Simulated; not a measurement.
# Nd4Bi4, PBE +U: a self-consistent calculation at fixed positions

Program: an electronic-structure code (development build), plane waves with its own PAW datasets. The cell is strained, with displaced atoms. It was generated, and needn't be a real material.

## Input

Lengths are in Å, energies in eV and positions fractional. Keys for the starting density, mixing and convergence are left out.

```yaml
crystal:
  lattice:
    - [-3.234853, 6.478187, 3.232863]
    - [3.27902, -3.230201, 6.492107]
    - [3.169, 3.188969, 0.034395]
  atoms:
    - { symbol: Nd, position: [0.006417, 0.971159, 0.032603] }
    - { symbol: Nd, position: [0.023853, 0.503986, 0.462274] }
    - { symbol: Nd, position: [0.513214, 0.775352, 0.740968] }
    - { symbol: Nd, position: [0.48336, 0.230157, 0.269047] }
    - { symbol: Bi, position: [0.25769, 0.371499, 0.896098] }
    - { symbol: Bi, position: [0.243781, 0.887168, 0.348534] }
    - { symbol: Bi, position: [0.730668, 0.128353, 0.650184] }
    - { symbol: Bi, position: [0.759139, 0.627578, 0.110988] }
kpoints:
  mp_grid: { grid: [3, 3, 4], shift: [0.0, 0.5, 0.0] }
magnetization:
  spin_polarized: true
scf:
  occupations: { method: cold, width: 0.0861 }
hamiltonian:
  pseudopotentials: { kind: paw }
  xc: pbe
  hubbard:
    projectors: all-electron-ortho-atomic
    sites: [{ species: Nd, l: f, u_eff: 6.11 }]
basis:
  ecutwfc: 420
```

## Result

- Free energy: -78913.7623 eV per cell, -9864.2203 eV per atom (its zero depends on the PAW datasets)
- Energy extrapolated to zero smearing: -78913.7607 eV per cell
- Valence electrons: 116
- k-points at the start of the run: 19
- Spin: collinear
- Total spin moment of the cell: about 0.0 μB

Electrons near each atom are the smooth valence density's integral over a sphere (radii in Å: Nd 1.40, Bi 1.40). The spheres may overlap, only waves up to 11 Å⁻¹ are summed, and the values aren't ionic charges. The spin moments are the program's own, from other spheres that don't overlap.

| Atom | Electrons | Spin moment, μB |
|---|---|---|
| Nd 1 | 11.48 | -3.01 |
| Nd 2 | 11.42 | 3.03 |
| Nd 3 | 11.43 | -3.04 |
| Nd 4 | 11.48 | 3.03 |
| Bi 5 | 13.07 | -0.02 |
| Bi 6 | 13.18 | 0.01 |
| Bi 7 | 13.07 | 0.00 |
| Bi 8 | 13.04 | 0.00 |

Long-wave Fourier components of the smooth valence density, as its integral over the cell times exp(-iG·r), in electrons:

| h k l | d, Å | Re | Im |
|---|---|---|---|
| 0 1 0 | 7.831 | 4.13 | 1.42 |
| 1 0 0 | 7.456 | -1.02 | -2.60 |
| 1 -1 0 | 5.954 | -1.09 | -4.43 |
| 1 1 0 | 4.977 | -6.28 | 4.61 |
| 1 0 1 | 4.321 | -3.76 | -5.53 |
| 0 0 1 | 4.288 | 2.72 | -4.44 |
| 0 2 0 | 3.916 | 0.47 | 3.10 |
| 0 1 1 | 3.862 | 0.71 | 2.32 |
| 1 -1 1 | 3.850 | -1.13 | -3.08 |
| 1 -2 0 | 3.752 | -7.05 | -5.65 |
| 2 0 0 | 3.728 | -6.63 | -3.79 |
| 1 1 1 | 3.719 | -6.37 | 0.09 |
| 0 1 -1 | 3.667 | -7.11 | 1.70 |
| 2 -1 0 | 3.625 | 0.12 | -4.02 |

This state isn't known to be the ground state. An open f shell has many self-consistent states, and a run often ends in a higher one.
